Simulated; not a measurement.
# Li3BrO, r2SCAN: a self-consistent calculation at fixed positions

Program: an electronic-structure code (development build), plane waves with its own PAW datasets. The cell is strained, with displaced atoms. It was generated, and needn't be a real material.

## Input

Lengths are in Å, energies in eV and positions fractional. Keys for the starting density, mixing and convergence are left out.

```yaml
crystal:
  lattice:
    - [3.981382, -0.02478, -0.196585]
    - [-0.02478, 4.098349, -0.1092]
    - [-0.196585, -0.1092, 4.159238]
  atoms:
    - { symbol: Li, position: [0.499138, 0.97774, 0.00221] }
    - { symbol: Li, position: [0.985362, 0.452467, 0.008768] }
    - { symbol: Li, position: [0.994669, 0.987097, 0.503976] }
    - { symbol: Br, position: [0.508301, 0.495359, 0.497395] }
    - { symbol: O, position: [0.959098, 0.98964, 0.01406] }
kpoints:
  mp_grid: { grid: [5, 5, 4], shift: [0.5, 0.5, 0.0] }
magnetization:
  spin_polarized: false
scf:
  occupations: { method: fermi_dirac }
  lower_state_search: "off"
hamiltonian:
  pseudopotentials: { kind: paw }
  xc: r2scan
basis:
  ecutwfc: 500
```

## Result

- Free energy: -3983.1687 eV per cell, -796.6337 eV per atom (its zero depends on the PAW datasets)
- Energy extrapolated to zero smearing: -3983.1687 eV per cell
- Valence electrons: 22
- k-points at the start of the run: 51
- Spin: not polarised

Electrons near each atom are the smooth valence density's integral over a sphere (radii in Å: Li 1.40, Br 1.40, O 0.95). The spheres may overlap, only waves up to 11 Å⁻¹ are summed, and the values aren't ionic charges.

| Atom | Electrons |
|---|---|
| Li 1 | 3.22 |
| Li 2 | 3.05 |
| Li 3 | 2.88 |
| Br 4 | 6.17 |
| O 5 | 5.69 |

Long-wave Fourier components of the smooth valence density, as the integral over the cell of the density times exp(-iG·r), in electrons:

| h k l | d, Å | Re | Im |
|---|---|---|---|
| 0 0 1 | 4.140 | 3.17 | -0.67 |
| 0 1 0 | 4.094 | 3.26 | 0.07 |
| 1 0 0 | 3.967 | 3.07 | 1.87 |
| 1 0 -1 | 3.014 | 5.52 | 1.53 |
| 0 1 -1 | 2.993 | 5.81 | 0.20 |
| 1 -1 0 | 2.872 | 5.35 | 1.19 |
| 0 1 1 | 2.836 | 5.33 | -0.31 |
| 1 1 0 | 2.826 | 5.17 | 0.62 |
| 1 0 1 | 2.735 | 4.89 | 0.71 |
| 1 1 -1 | 2.459 | -3.03 | 0.39 |
| 1 -1 -1 | 2.397 | -2.93 | 1.72 |
| 1 -1 1 | 2.325 | -2.66 | 1.26 |
| 1 1 1 | 2.227 | -2.56 | -0.07 |
| 0 0 2 | 2.070 | 8.56 | -0.81 |

This state isn't known to be the ground state.
